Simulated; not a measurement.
# Ni4In2Sr4, r2SCAN: a self-consistent calculation at fixed positions

Program: an electronic-structure code (development build), plane waves with its own PAW datasets. The cell is a known structure type with other elements put in, then strained and with its atoms displaced. It was generated, and needn't be a real material.

## Input

Lengths are in Å, energies in eV and positions fractional. Keys for the starting density, mixing and convergence are left out.

```yaml
crystal:
  lattice:
    - [5.129656, 2.990635, 0.001034]
    - [5.130677, -2.992384, 0.002434]
    - [1.887617, 0.001566, -8.080456]
  atoms:
    - { symbol: Ni, position: [0.286907, 0.978584, 0.995601] }
    - { symbol: Ni, position: [0.028735, 0.692755, 0.522939] }
    - { symbol: Ni, position: [0.72791, 0.030307, 0.977907] }
    - { symbol: Ni, position: [0.96146, 0.323837, 0.51321] }
    - { symbol: In, position: [0.177956, 0.836426, 0.745976] }
    - { symbol: In, position: [0.88595, 0.127598, 0.219007] }
    - { symbol: Sr, position: [0.464117, 0.25889, 0.620573] }
    - { symbol: Sr, position: [0.802656, 0.491342, 0.823303] }
    - { symbol: Sr, position: [0.476293, 0.782853, 0.380013] }
    - { symbol: Sr, position: [0.202592, 0.499333, 0.14375] }
kpoints:
  mp_grid: { grid: [4, 4, 3], shift: [0.0, 0.0, 0.0] }
magnetization:
  spin_polarized: false
scf:
  occupations: { method: fermi_dirac }
  lower_state_search: "off"
hamiltonian:
  pseudopotentials: { kind: paw }
  xc: r2scan
basis:
  ecutwfc: 500
```

## Result

- Free energy: -48825.6478 eV per cell, -4882.5648 eV per atom (its zero depends on the PAW datasets)
- Energy extrapolated to zero smearing: -48825.5476 eV per cell
- Valence electrons: 138
- k-points at the start of the run: 26
- Spin: not polarised

Electrons near each atom are the smooth valence density's integral over a sphere (radii in Å: Ni 1.38, In 1.40, Sr 1.40). The spheres may overlap, only waves up to 11 Å⁻¹ are summed, and the values aren't ionic charges.

| Atom | Electrons |
|---|---|
| Ni 1 | 17.39 |
| Ni 2 | 17.53 |
| Ni 3 | 17.35 |
| Ni 4 | 17.46 |
| In 5 | 11.59 |
| In 6 | 11.54 |
| Sr 7 | 8.11 |
| Sr 8 | 8.11 |
| Sr 9 | 8.07 |
| Sr 10 | 8.03 |

Long-wave Fourier components of the smooth valence density, as its integral over the cell times exp(-iG·r), in electrons:

| h k l | d, Å | Re | Im |
|---|---|---|---|
| 0 0 1 | 8.081 | -1.35 | 8.04 |
| 0 1 0 | 5.134 | 18.5 | 0.67 |
| 1 0 0 | 5.132 | 28.7 | -4.09 |
| 1 1 0 | 4.996 | 7.98 | -1.81 |
| 1 1 1 | 4.761 | 5.43 | -0.12 |
| 1 0 1 | 4.582 | -20.1 | 1.88 |
| 0 1 1 | 4.581 | 30.4 | -5.61 |
| 0 1 -1 | 4.122 | 43.3 | -0.75 |
| 1 0 -1 | 4.120 | -26.9 | 0.70 |
| 0 0 2 | 4.040 | 37.4 | -7.07 |
| 1 1 -1 | 3.874 | 7.02 | 1.74 |
| 1 1 2 | 3.562 | -3.29 | 1.37 |
| 1 0 2 | 3.372 | -0.18 | -8.73 |
| 0 1 2 | 3.372 | 1.59 | 5.15 |

This state isn't known to be the ground state.
